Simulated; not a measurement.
# Ge2Br6, BLYP: a self-consistent calculation at fixed positions

Program: an electronic-structure code (development build), plane waves with its own PAW datasets. The cell is a known structure type with other elements put in, then strained and with its atoms displaced. It was generated, and needn't be a real material.

## Input

Lengths are in Å, energies in eV and positions fractional. Keys for the starting density, mixing and convergence are left out.

```yaml
crystal:
  lattice:
    - [2.703501, -2.087922, -5.182462]
    - [-0.082356, 3.796384, -5.403225]
    - [4.748747, 5.982968, -0.041513]
  atoms:
    - { symbol: Ge, position: [0.179962, 0.605932, 0.610435] }
    - { symbol: Ge, position: [0.821005, 0.406363, 0.402717] }
    - { symbol: Br, position: [0.426569, 0.817553, 0.240288] }
    - { symbol: Br, position: [0.764022, 0.188497, 0.244154] }
    - { symbol: Br, position: [0.090325, 0.526476, 0.224462] }
    - { symbol: Br, position: [0.612132, 0.144487, 0.777019] }
    - { symbol: Br, position: [0.259948, 0.802529, 0.74562] }
    - { symbol: Br, position: [0.949203, 0.459376, 0.772495] }
kpoints:
  mp_grid: { grid: [4, 4, 3], shift: [0.5, 0.0, 0.5] }
magnetization:
  spin_polarized: false
scf:
  occupations: { method: fermi_dirac }
  lower_state_search: "off"
hamiltonian:
  pseudopotentials: { kind: paw }
  xc: blyp
basis:
  ecutwfc: 420
```

## Result

- Free energy: -25381.2626 eV per cell, -3172.6578 eV per atom (its zero depends on the PAW datasets)
- Energy extrapolated to zero smearing: -25381.1958 eV per cell
- Valence electrons: 70
- k-points at the start of the run: 24
- Spin: not polarised

Electrons near each atom are the smooth valence density's integral over a sphere (radii in Å: Ge 1.40, Br 1.40). The spheres may overlap, only waves up to 11 Å⁻¹ are summed, and the values aren't ionic charges.

| Atom | Electrons |
|---|---|
| Ge 1 | 13.09 |
| Ge 2 | 12.89 |
| Br 3 | 6.07 |
| Br 4 | 6.06 |
| Br 5 | 6.06 |
| Br 6 | 6.00 |
| Br 7 | 6.18 |
| Br 8 | 6.17 |

Long-wave Fourier components of the smooth valence density, as its integral over the cell times exp(-iG·r), in electrons:

| h k l | d, Å | Re | Im |
|---|---|---|---|
| 0 0 1 | 6.596 | -16.9 | 0.71 |
| 0 1 1 | 5.546 | 7.33 | -0.44 |
| 1 1 0 | 5.299 | 6.33 | 0.09 |
| 1 0 0 | 5.242 | 10.9 | -0.11 |
| 0 1 0 | 4.989 | -20.1 | 0.96 |
| 1 1 1 | 4.818 | -18.9 | 1.63 |
| 1 0 -1 | 4.753 | -20.4 | -0.70 |
| 0 1 2 | 3.758 | 10.1 | -0.68 |
| 1 1 -1 | 3.673 | 9.13 | 1.10 |
| 1 0 1 | 3.663 | 4.95 | 0.59 |
| 0 0 2 | 3.298 | -14.2 | -0.30 |
| 1 2 1 | 3.297 | 7.92 | -2.53 |
| 0 1 -1 | 3.265 | 18.6 | -0.93 |
| 1 -1 -1 | 3.249 | 11.6 | 2.87 |

This state isn't known to be the ground state.
